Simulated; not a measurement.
# F8S12O4Co4, PBE: a self-consistent calculation at fixed positions

Program: an electronic-structure code (development build), plane waves with its own PAW datasets. The cell is a stack of two films. It was generated, and needn't be a real material.

## Input

Lengths are in Å, energies in eV and positions fractional. Keys for the starting density, mixing and convergence are left out.

```yaml
crystal:
  lattice:
    - [5.351476, -0.07279, 0.019682]
    - [-0.196818, -5.139209, 0.023284]
    - [0.050113, -0.063097, 13.432946]
  atoms:
    - { symbol: F, position: [0.805121, 0.60715, 0.298347] }
    - { symbol: F, position: [0.461582, 0.581296, 0.0373] }
    - { symbol: F, position: [0.849253, 0.275216, 0.436103] }
    - { symbol: F, position: [0.423515, 0.988517, 0.168919] }
    - { symbol: S, position: [0.53497, 0.133323, 0.338909] }
    - { symbol: S, position: [0.792691, 0.115261, 0.079595] }
    - { symbol: O, position: [0.368036, 0.217121, 0.444972] }
    - { symbol: O, position: [0.912229, 0.01507, 0.176343] }
    - { symbol: F, position: [0.610616, 0.856989, 0.389773] }
    - { symbol: F, position: [0.688089, 0.389957, 0.133664] }
    - { symbol: S, position: [0.18826, 0.496818, 0.481042] }
    - { symbol: S, position: [0.111008, 0.729141, 0.221591] }
    - { symbol: F, position: [0.994338, 0.793595, 0.038636] }
    - { symbol: F, position: [0.336936, 0.441251, 0.303363] }
    - { symbol: O, position: [0.211628, 0.937454, 0.32678] }
    - { symbol: O, position: [0.105158, 0.316016, 0.069124] }
    - { symbol: Co, position: [0.046875, 0.135871, 0.87409] }
    - { symbol: Co, position: [0.556587, 0.160769, 0.647415] }
    - { symbol: Co, position: [0.0488, 0.670657, 0.651591] }
    - { symbol: Co, position: [0.553972, 0.659798, 0.878446] }
    - { symbol: S, position: [0.454561, 0.55027, 0.609951] }
    - { symbol: S, position: [0.930938, 0.749163, 0.91657] }
    - { symbol: S, position: [0.661655, 0.300108, 0.824274] }
    - { symbol: S, position: [0.176129, 0.037315, 0.710932] }
    - { symbol: S, position: [0.663865, 0.779309, 0.70212] }
    - { symbol: S, position: [0.13817, 0.542437, 0.818834] }
    - { symbol: S, position: [0.452355, 0.034016, 0.921499] }
    - { symbol: S, position: [0.945409, 0.273596, 0.609421] }
kpoints:
  mp_grid: { grid: [4, 4, 2], shift: [0.0, 0.0, 0.5] }
magnetization:
  spin_polarized: false
scf:
  occupations: { method: fermi_dirac }
  lower_state_search: "off"
hamiltonian:
  pseudopotentials: { kind: paw }
  xc: pbe
basis:
  ecutwfc: 420
```

## Result

- Free energy: -40040.9415 eV per cell, -1430.0336 eV per atom (its zero depends on the PAW datasets)
- Energy extrapolated to zero smearing: -40040.7293 eV per cell
- Valence electrons: 220
- k-points at the start of the run: 16
- Spin: not polarised

Electrons near each atom are the smooth valence density's integral over a sphere (radii in Å: F 0.96, S 1.32, O 0.95, Co 1.39). The spheres may overlap, only waves up to 11 Å⁻¹ are summed, and the values aren't ionic charges.

| Atom | Electrons |
|---|---|
| F 1 | 6.56 |
| F 2 | 6.57 |
| F 3 | 6.60 |
| F 4 | 6.58 |
| S 5 | 5.96 |
| S 6 | 6.48 |
| O 7 | 5.66 |
| O 8 | 5.82 |
| F 9 | 6.75 |
| F 10 | 6.69 |
| S 11 | 5.30 |
| S 12 | 4.99 |
| F 13 | 6.75 |
| F 14 | 6.65 |
| O 15 | 5.48 |
| O 16 | 5.35 |
| Co 17 | 17.04 |
| Co 18 | 17.15 |
| Co 19 | 17.24 |
| Co 20 | 17.37 |
| S 21 | 5.74 |
| S 22 | 6.17 |
| S 23 | 5.58 |
| S 24 | 5.55 |
| S 25 | 5.67 |
| S 26 | 5.60 |
| S 27 | 5.47 |
| S 28 | 5.49 |

Long-wave Fourier components of the smooth valence density, as its integral over the cell times exp(-iG·r), in electrons:

| h k l | d, Å | Re | Im |
|---|---|---|---|
| 0 0 1 | 13.432 | 9.57 | 20.9 |
| 0 0 2 | 6.716 | -11.8 | 2.71 |
| 1 0 0 | 5.350 | -1.69 | 2.36 |
| 0 1 0 | 5.141 | 1.33 | -2.05 |
| 1 0 1 | 4.984 | 7.21 | 8.63 |
| 1 0 -1 | 4.957 | 6.95 | 0.07 |
| 0 1 1 | 4.816 | 1.78 | 7.91 |
| 0 1 -1 | 4.787 | 5.97 | 14.2 |
| 0 0 3 | 4.477 | 16.1 | 12.1 |
| 1 0 2 | 4.200 | 4.02 | -6.67 |
| 1 0 -2 | 4.169 | -2.15 | 7.82 |
| 0 1 2 | 4.101 | -9.98 | -6.32 |
| 0 1 -2 | 4.064 | -2.69 | -9.05 |
| 1 -1 0 | 3.754 | 1.21 | -4.90 |

This state isn't known to be the ground state.
